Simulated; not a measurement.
# SiMoAu, PBEsol with spin-orbit coupling: a self-consistent calculation at fixed positions

Program: an electronic-structure code (development build), plane waves with its own PAW datasets. The cell is a known structure type with other elements put in, then strained and with its atoms displaced. It was generated, and needn't be a real material.

## Input

Lengths are in Å, energies in eV and positions fractional. Keys for the starting density, mixing and convergence are left out.

```yaml
crystal:
  lattice:
    - [-0.002631, 3.143085, 3.204812]
    - [3.09992, 0.042986, 3.159196]
    - [3.126062, 3.123611, 0.016844]
  atoms:
    - { symbol: Si, position: [0.499883, 0.507611, 0.504435] }
    - { symbol: Mo, position: [0.98826, 0.000256, 0.012301] }
    - { symbol: Au, position: [0.237735, 0.248802, 0.266581] }
kpoints:
  mp_grid: { grid: [5, 5, 5], shift: [0.0, 0.0, 0.5] }
magnetization:
  noncollinear: true
  spin_orbit: true
scf:
  occupations: { method: fermi_dirac }
hamiltonian:
  pseudopotentials: { kind: paw_fr }
  xc: pbesol
basis:
  ecutwfc: 420
```

## Result

- Free energy: -18561.3778 eV per cell, -6187.1259 eV per atom (its zero depends on the PAW datasets)
- Energy extrapolated to zero smearing: -18561.2854 eV per cell
- Valence electrons: 37
- k-points at the start of the run: 63
- Spin: spinor wavefunctions, with every site's spin moment under 0.01 μB

Electrons near each atom are the smooth valence density's integral over a sphere (radii in Å: Si 1.40, Mo 1.40, Au 1.40). The spheres may overlap, only waves up to 11 Å⁻¹ are summed, and the values aren't ionic charges.

| Atom | Electrons |
|---|---|
| Si 1 | 3.04 |
| Mo 2 | 12.38 |
| Au 3 | 18.06 |

Long-wave Fourier components of the smooth valence density, as its integral over the cell times exp(-iG·r), in electrons:

| h k l | d, Å | Re | Im |
|---|---|---|---|
| 1 0 0 | 3.643 | 8.54 | -12.8 |
| 1 1 1 | 3.639 | 7.79 | 13.5 |
| 0 0 1 | 3.614 | 6.07 | -14.0 |
| 0 1 0 | 3.574 | 7.55 | -13.2 |
| 1 1 0 | 3.173 | -2.94 | -0.50 |
| 0 1 1 | 3.114 | -2.95 | 0.46 |
| 1 0 1 | 3.111 | -2.98 | 0.27 |
| 2 1 1 | 2.244 | 13.8 | 0.83 |
| 1 0 -1 | 2.233 | 13.5 | 2.29 |
| 1 2 1 | 2.212 | 13.5 | -0.16 |
| 1 1 2 | 2.209 | 13.4 | -1.45 |
| 0 1 -1 | 2.200 | 13.3 | 1.29 |
| 1 -1 0 | 2.193 | 13.3 | 0.95 |
| 2 1 0 | 1.921 | 3.04 | 6.91 |

A later search on this cell and these settings reached a state 60 meV per atom lower, so the state above isn't the ground state.
